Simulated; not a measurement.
# Hg2Sn2Cu4S8, PBE: a self-consistent calculation at fixed positions

Program: an electronic-structure code (development build), plane waves with its own PAW datasets. The cell is a slab in vacuum. It was generated, and needn't be a real material.

## Input

Lengths are in Å, energies in eV and positions fractional. Keys for the starting density, mixing and convergence are left out.

```yaml
crystal:
  lattice:
    - [5.598773, 0.0, 0.0]
    - [-2.805545, 6.113696, 0.0]
    - [0.0, 0.0, 19.234442]
  atoms:
    - { symbol: Hg, position: [0.146004, 0.290749, 0.20225] }
    - { symbol: Hg, position: [0.329227, 0.730421, 0.441239] }
    - { symbol: Sn, position: [0.520531, 0.043674, 0.033645] }
    - { symbol: Sn, position: [0.729654, 0.475212, 0.298809] }
    - { symbol: Cu, position: [0.834937, 0.668712, 0.116144] }
    - { symbol: Cu, position: [0.035488, 0.179897, 0.379061] }
    - { symbol: Cu, position: [0.424764, 0.837694, 0.264617] }
    - { symbol: Cu, position: [0.682318, 0.389699, 0.503298] }
    - { symbol: S, position: [0.461618, 0.384613, 0.09297] }
    - { symbol: S, position: [0.608208, 0.811859, 0.343771] }
    - { symbol: S, position: [0.689308, 0.914127, 0.128174] }
    - { symbol: S, position: [0.958575, 0.410239, 0.4141] }
    - { symbol: S, position: [0.067051, 0.585284, 0.204628] }
    - { symbol: S, position: [0.237337, 0.033155, 0.487282] }
    - { symbol: S, position: [0.129227, 0.76032, 0.033625] }
    - { symbol: S, position: [0.316588, 0.168073, 0.274155] }
kpoints:
  mp_grid: { grid: [4, 3, 1], shift: [0.0, 0.0, 0.0] }
magnetization:
  spin_polarized: false
scf:
  occupations: { method: fermi_dirac, width: 0.0187 }
  lower_state_search: "off"
hamiltonian:
  pseudopotentials: { kind: paw }
  xc: pbe
basis:
  ecutwfc: 420
```

## Result

- Free energy: -73387.2598 eV per cell, -4586.7037 eV per atom (its zero depends on the PAW datasets)
- Energy extrapolated to zero smearing: -73387.2534 eV per cell
- Valence electrons: 192
- k-points at the start of the run: 7
- Spin: not polarised

Electrons near each atom are the smooth valence density's integral over a sphere (radii in Å: Hg 1.40, Sn 1.40, Cu 1.40, S 1.32). The spheres may overlap, only waves up to 11 Å⁻¹ are summed, and the values aren't ionic charges.

| Atom | Electrons |
|---|---|
| Hg 1 | 19.08 |
| Hg 2 | 18.74 |
| Sn 3 | 12.34 |
| Sn 4 | 12.17 |
| Cu 5 | 18.98 |
| Cu 6 | 18.78 |
| Cu 7 | 18.97 |
| Cu 8 | 18.11 |
| S 9 | 5.24 |
| S 10 | 5.78 |
| S 11 | 5.37 |
| S 12 | 5.84 |
| S 13 | 5.59 |
| S 14 | 5.12 |
| S 15 | 5.43 |
| S 16 | 5.83 |

Long-wave Fourier components of the smooth valence density, as its integral over the cell times exp(-iG·r), in electrons:

| h k l | d, Å | Re | Im |
|---|---|---|---|
| 0 0 1 | 19.234 | -22.1 | -114 |
| 0 0 2 | 9.617 | 6.12 | 3.51 |
| 0 0 3 | 6.412 | -16.1 | -25.3 |
| 0 1 0 | 6.114 | -10.5 | 1.94 |
| 0 1 1 | 5.827 | 15.7 | 20.5 |
| 0 1 -1 | 5.827 | 8.40 | 9.46 |
| 0 1 2 | 5.159 | 9.10 | 9.52 |
| 0 1 -2 | 5.159 | -8.63 | -7.79 |
| 1 -1 0 | 5.092 | -16.5 | -2.60 |
| 1 0 0 | 5.089 | -6.62 | -3.57 |
| 1 -1 1 | 4.923 | 25.3 | -9.31 |
| 1 -1 -1 | 4.923 | -4.47 | -8.93 |
| 1 0 1 | 4.919 | -8.89 | 3.66 |
| 1 0 -1 | 4.919 | 9.78 | 11.2 |

This state isn't known to be the ground state.
